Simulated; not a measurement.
# O2Sm2Se, a composed functional: a self-consistent calculation at fixed positions

Program: an electronic-structure code (development build), plane waves with its own PAW datasets. The cell is a known structure type with other elements put in, at an estimated volume. It was generated, and needn't be a real material.

## Input

Lengths are in Å, energies in eV and positions fractional. Keys for the starting density, mixing and convergence are left out.

```yaml
crystal:
  lattice:
    - [3.931793, 0.0, 0.0]
    - [-1.965897, 3.405034, 0.0]
    - [0.0, 0.0, 6.987789]
  atoms:
    - { symbol: O, position: [0.3333, 0.6667, 0.62], spin: 0.0 }
    - { symbol: O, position: [0.6667, 0.3333, 0.38], spin: 0.0 }
    - { symbol: Sm, position: [0.3333, 0.6667, 0.29], spin: 5.0 }
    - { symbol: Sm, position: [0.6667, 0.3333, 0.71], spin: -5.0 }
    - { symbol: Se, position: [0.0, 0.0, 0.0], spin: 0.0 }
kpoints:
  mp_grid: { grid: [5, 5, 3], shift: [0, 0, 0] }
magnetization:
  spin_polarized: true
scf:
  occupations: { method: fermi_dirac }
hamiltonian:
  pseudopotentials: { kind: paw }
  xc: { preset: r2scan0, exx: 0.343 }
basis:
  ecutwfc: 500
```

## Result

- Free energy: -23134.8713 eV per cell, -4626.9743 eV per atom (its zero depends on the PAW datasets)
- Energy extrapolated to zero smearing: -23134.8713 eV per cell
- Valence electrons: 60
- k-points at the start of the run: 24
- Spin: collinear
- Total spin moment of the cell: about 0.0 μB

Electrons near each atom are the smooth valence density's integral over a sphere (radii in Å: O 0.95, Sm 1.40, Se 1.40). The spheres may overlap, only waves up to 11 Å⁻¹ are summed, and the values aren't ionic charges. The spin moments are the program's own, from other spheres that don't overlap.

| Atom | Electrons | Spin moment, μB |
|---|---|---|
| O 1 | 5.77 | 0.02 |
| O 2 | 5.77 | -0.02 |
| Sm 3 | 13.56 | 4.91 |
| Sm 4 | 13.56 | -4.92 |
| Se 5 | 15.21 | 0.00 |

Long-wave Fourier components of the smooth valence density, as its integral over the cell times exp(-iG·r), in electrons:

| h k l | d, Å | Re | Im |
|---|---|---|---|
| 0 0 1 | 6.988 | -0.39 | 0.00 |
| 0 0 2 | 3.494 | -4.42 | 0.01 |
| 1 0 0 | 3.405 | -2.78 | 0.00 |
| 0 1 0 | 3.405 | -2.78 | 0.00 |
| 1 -1 0 | 3.405 | -2.79 | -0.01 |
| 0 1 1 | 3.061 | 25.9 | 0.00 |
| 0 1 -1 | 3.061 | 7.69 | 0.00 |
| 1 0 1 | 3.061 | 7.69 | 0.00 |
| 1 0 -1 | 3.061 | 25.9 | 0.00 |
| 1 -1 1 | 3.061 | 25.9 | -0.01 |
| 1 -1 -1 | 3.061 | 7.69 | 0.01 |
| 0 1 2 | 2.438 | 16.1 | 0.00 |
| 0 1 -2 | 2.438 | 14.0 | 0.00 |
| 1 0 2 | 2.438 | 14.0 | 0.00 |

This state isn't known to be the ground state. A hybrid can settle in a wrong state on a partly filled d or f shell, so these values are doubtful.
